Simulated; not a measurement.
# S2Pb2W2, LDA: a self-consistent calculation at fixed positions

Program: an electronic-structure code (development build), plane waves with its own PAW datasets. The cell is a known structure type with other elements put in, at an estimated volume. It was generated, and needn't be a real material.

## Input

Lengths are in Å, energies in eV and positions fractional. Keys for the starting density, mixing and convergence are left out.

```yaml
crystal:
  lattice:
    - [4.023245, 0.0, 0.0]
    - [0.0, 4.023245, 0.0]
    - [0.0, 0.0, 7.038671]
  atoms:
    - { symbol: S, position: [0.25, 0.25, 0.6485] }
    - { symbol: S, position: [0.75, 0.75, 0.3515] }
    - { symbol: Pb, position: [0.25, 0.25, 0.231] }
    - { symbol: Pb, position: [0.75, 0.75, 0.769] }
    - { symbol: W, position: [0.75, 0.25, 0.0], spin: 1, spin_axis: [-0.93086, 0.01547, -0.36505] }
    - { symbol: W, position: [0.25, 0.75, 0.0], spin: 1, spin_axis: [-0.17703, 0.94802, 0.26442] }
kpoints:
  mp_grid: { grid: [5, 5, 3], shift: [0.0, 0.0, 0.0] }
magnetization:
  noncollinear: true
  spin_orbit: false
scf:
  occupations: { method: fermi_dirac, width: 0.0592 }
hamiltonian:
  pseudopotentials: { kind: paw }
  xc: lda
basis:
  ecutwfc: 420
```

## Result

- Free energy: -45194.1173 eV per cell, -7532.3529 eV per atom (its zero depends on the PAW datasets)
- Energy extrapolated to zero smearing: -45194.0655 eV per cell
- Valence electrons: 68
- k-points at the start of the run: 12
- Spin: spinor wavefunctions, with every site's spin moment under 0.01 μB

Electrons near each atom are the smooth valence density's integral over a sphere (radii in Å: S 1.32, Pb 1.40, W 1.40). The spheres may overlap, only waves up to 11 Å⁻¹ are summed, and the values aren't ionic charges.

| Atom | Electrons |
|---|---|
| S 1 | 5.10 |
| S 2 | 5.10 |
| Pb 3 | 12.53 |
| Pb 4 | 12.53 |
| W 5 | 12.82 |
| W 6 | 12.82 |

Long-wave Fourier components of the smooth valence density, as its integral over the cell times exp(-iG·r), in electrons:

| h k l | d, Å | Re | Im |
|---|---|---|---|
| 0 0 1 | 7.039 | 21.3 | 0.00 |
| 0 0 2 | 3.519 | -1.35 | 0.00 |
| 0 1 1 | 3.493 | -11.9 | 0.00 |
| 0 1 -1 | 3.493 | 11.9 | 0.00 |
| 1 0 1 | 3.493 | -11.9 | 0.00 |
| 1 0 -1 | 3.493 | 11.9 | 0.00 |
| 1 1 0 | 2.845 | -4.90 | 0.00 |
| 1 -1 0 | 2.845 | 4.90 | 0.00 |
| 0 1 2 | 2.649 | -7.07 | 0.00 |
| 0 1 -2 | 2.649 | 7.07 | 0.00 |
| 1 0 2 | 2.649 | -7.07 | 0.00 |
| 1 0 -2 | 2.649 | 7.07 | 0.00 |
| 1 1 1 | 2.638 | 13.3 | 0.00 |
| 1 1 -1 | 2.638 | 13.3 | 0.00 |

This state isn't known to be the ground state.
